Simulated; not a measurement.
# Te2, PBE: a self-consistent calculation at fixed positions

Program: an electronic-structure code (development build), plane waves with its own PAW datasets. The system is an isolated atom, molecule or cluster in a periodic box.

## Input

Lengths are in Å, energies in eV and positions fractional. Keys for the starting density, mixing and convergence are left out.

```yaml
crystal:
  lattice:
    - [9.683946, 0.0, 0.0]
    - [0.0, 10.8553, 0.0]
    - [0.0, 0.0, 10.140678]
  atoms:
    - { symbol: Te, position: [0.983154, 0.380436, 0.392977] }
    - { symbol: Te, position: [0.957951, 0.162136, 0.641031] }
kpoints:
  mp_grid: { grid: [1, 1, 1], shift: [0.0, 0.0, 0.0] }
magnetization:
  spin_polarized: false
scf:
  occupations: { method: fermi_dirac }
  lower_state_search: "off"
hamiltonian:
  pseudopotentials: { kind: paw }
  xc: pbe
basis:
  ecutwfc: 420
```

## Result

- Free energy: -13956.3438 eV per cell, -6978.1719 eV per atom (its zero depends on the PAW datasets)
- Energy extrapolated to zero smearing: -13956.1992 eV per cell
- Valence electrons: 32
- k-points at the start of the run: 1
- Spin: not polarised

Electrons near each atom are the smooth valence density's integral over a sphere (radii in Å: Te 1.40). The spheres may overlap, only waves up to 11 Å⁻¹ are summed, and the values aren't ionic charges.

| Atom | Electrons |
|---|---|
| Te 1 | 13.78 |
| Te 2 | 13.78 |

Long-wave Fourier components of the smooth valence density, as its integral over the cell times exp(-iG·r), in electrons:

| h k l | d, Å | Re | Im |
|---|---|---|---|
| 0 1 0 | 10.855 | -3.15 | -23.4 |
| 0 0 1 | 10.141 | -21.4 | 2.30 |
| 1 0 0 | 9.684 | 29.4 | 5.50 |
| 0 1 1 | 7.410 | 6.80 | 27.7 |
| 0 1 -1 | 7.410 | 0.09 | 3.21 |
| 1 1 0 | 7.226 | 1.06 | -20.6 |
| 1 -1 0 | 7.226 | -7.36 | 22.3 |
| 1 0 1 | 7.003 | -21.7 | -1.70 |
| 1 0 -1 | 7.003 | -17.8 | -5.36 |
| 1 1 1 | 5.885 | 1.50 | 26.9 |
| 1 1 -1 | 5.885 | -0.14 | 0.86 |
| 1 -1 1 | 5.885 | 1.08 | -5.01 |
| 1 -1 -1 | 5.885 | 11.0 | -24.2 |
| 0 2 0 | 5.428 | -5.15 | 1.41 |

This state isn't known to be the ground state.
